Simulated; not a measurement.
# NaScO2, a composed functional: a self-consistent calculation at fixed positions

Program: an electronic-structure code (development build), plane waves with its own PAW datasets. The cell is strained, with displaced atoms. It was generated, and needn't be a real material.

## Input

Lengths are in Å, energies in eV and positions fractional. Keys for the starting density, mixing and convergence are left out.

```yaml
crystal:
  lattice:
    - [3.283805, -0.040721, -0.036501]
    - [-1.677168, 2.802187, 0.057475]
    - [-0.039016, -1.776961, 5.551299]
  atoms:
    - { symbol: Na, position: [0.533713, 0.039666, 0.457695] }
    - { symbol: Sc, position: [0.974261, 0.026878, 0.011396] }
    - { symbol: O, position: [0.218043, 0.487149, 0.755853] }
    - { symbol: O, position: [0.748272, 0.525885, 0.194128] }
kpoints:
  mp_grid: { grid: [6, 7, 3], shift: [0.5, 0.0, 0.0] }
magnetization:
  spin_polarized: false
scf:
  occupations: { method: fermi_dirac }
  lower_state_search: "off"
hamiltonian:
  pseudopotentials: { kind: paw }
  xc: { exchange: { pbe: 0.6, slater: 0.4 }, correlation: vwn5 }
basis:
  ecutwfc: 420
```

## Result

- Free energy: -4756.7463 eV per cell, -1189.1866 eV per atom (its zero depends on the PAW datasets)
- Energy extrapolated to zero smearing: -4756.7463 eV per cell
- Valence electrons: 32
- k-points at the start of the run: 63
- Spin: not polarised

Electrons near each atom are the smooth valence density's integral over a sphere (radii in Å: Na 1.40, Sc 1.40, O 0.95). The spheres may overlap, only waves up to 11 Å⁻¹ are summed, and the values aren't ionic charges.

| Atom | Electrons |
|---|---|
| Na 1 | 8.46 |
| Sc 2 | 9.81 |
| O 3 | 5.59 |
| O 4 | 5.74 |

Long-wave Fourier components of the smooth valence density, as the integral over the cell of the density times exp(-iG·r), in electrons:

| h k l | d, Å | Re | Im |
|---|---|---|---|
| 0 0 1 | 5.575 | 3.33 | -2.28 |
| 1 -1 0 | 2.833 | -0.61 | 1.71 |
| 0 0 2 | 2.787 | 3.80 | -0.07 |
| 1 0 0 | 2.756 | 0.29 | 2.43 |
| 0 1 -1 | 2.731 | -2.46 | 3.09 |
| 1 -1 1 | 2.677 | 3.75 | 0.91 |
| 0 1 0 | 2.660 | 3.43 | -2.16 |
| 1 0 -1 | 2.656 | 3.14 | -1.19 |
| 1 -1 -1 | 2.397 | 18.1 | 0.58 |
| 1 0 1 | 2.320 | 17.9 | 2.64 |
| 0 1 -2 | 2.286 | 14.8 | -6.43 |
| 0 1 1 | 2.168 | -1.72 | -1.21 |
| 1 0 -2 | 2.151 | -2.88 | 5.77 |
| 1 -1 2 | 2.138 | -2.74 | -3.34 |

This state isn't known to be the ground state.
